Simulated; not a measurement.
# Eu2S2, PBE: a self-consistent calculation at fixed positions

Program: an electronic-structure code (development build), plane waves with its own PAW datasets. The cell matches entry 9008632 of the Crystallography Open Database, at 1.016 times its volume per atom.

## Input

Lengths are in Å, energies in eV and positions fractional. Keys for the starting density, mixing and convergence are left out.

```yaml
crystal:
  lattice:
    - [2.99379347, 5.98758693, 2.99379347]
    - [2.99379347, 0.0, 2.99379347]
    - [-2.99379347, 0.0, 2.99379347]
  atoms:
    - { symbol: Eu, position: [0.0, 0.0, 0.0] }
    - { symbol: Eu, position: [0.5, 0.0, 0.5] }
    - { symbol: S, position: [0.0, 0.5, 0.5] }
    - { symbol: S, position: [0.5, 0.5, 0.0] }
kpoints:
  mp_grid: { grid: [3, 5, 4], shift: [0.5, 0.5, 0.0] }
magnetization:
  spin_polarized: true
scf:
  occupations: { method: gaussian, width: 0.0242 }
hamiltonian:
  pseudopotentials: { kind: paw }
  xc: pbe
basis:
  ecutwfc: 420
```

## Result

- Free energy: -19345.7514 eV per cell, -4836.4378 eV per atom (its zero depends on the PAW datasets)
- Energy extrapolated to zero smearing: -19345.7511 eV per cell
- Valence electrons: 46
- k-points at the start of the run: 24
- Spin: collinear
- Total spin moment of the cell: about 13.9 μB

Electrons near each atom are the smooth valence density's integral over a sphere (radii in Å: Eu 1.40, S 1.32). The spheres may overlap, only waves up to 11 Å⁻¹ are summed, and the values aren't ionic charges. The spin moments are the program's own, from other spheres that don't overlap.

| Atom | Electrons | Spin moment, μB |
|---|---|---|
| Eu 1 | 14.78 | 6.76 |
| Eu 2 | 14.78 | 6.76 |
| S 3 | 5.35 | -0.06 |
| S 4 | 5.35 | -0.06 |

Long-wave Fourier components of the smooth valence density, as its integral over the cell times exp(-iG·r), in electrons:

| h k l | d, Å | Re | Im |
|---|---|---|---|
| 0 1 0 | 3.457 | 15.1 | 0.00 |
| 1 0 1 | 3.457 | 15.1 | 0.00 |
| 1 0 -1 | 3.457 | 15.1 | 0.00 |
| 2 1 0 | 3.457 | 15.1 | 0.00 |
| 1 1 1 | 2.994 | 24.8 | 0.00 |
| 1 1 -1 | 2.994 | 24.8 | 0.00 |
| 2 0 0 | 2.994 | 24.8 | 0.00 |
| 0 0 2 | 2.117 | 15.2 | 0.00 |
| 2 2 0 | 2.117 | 15.2 | 0.00 |
| 1 -1 1 | 2.117 | 15.2 | 0.00 |
| 1 -1 -1 | 2.117 | 15.2 | 0.00 |
| 3 1 1 | 2.117 | 15.2 | 0.00 |
| 3 1 -1 | 2.117 | 15.2 | 0.00 |
| 0 1 2 | 1.805 | 9.35 | 0.00 |

This state isn't known to be the ground state.
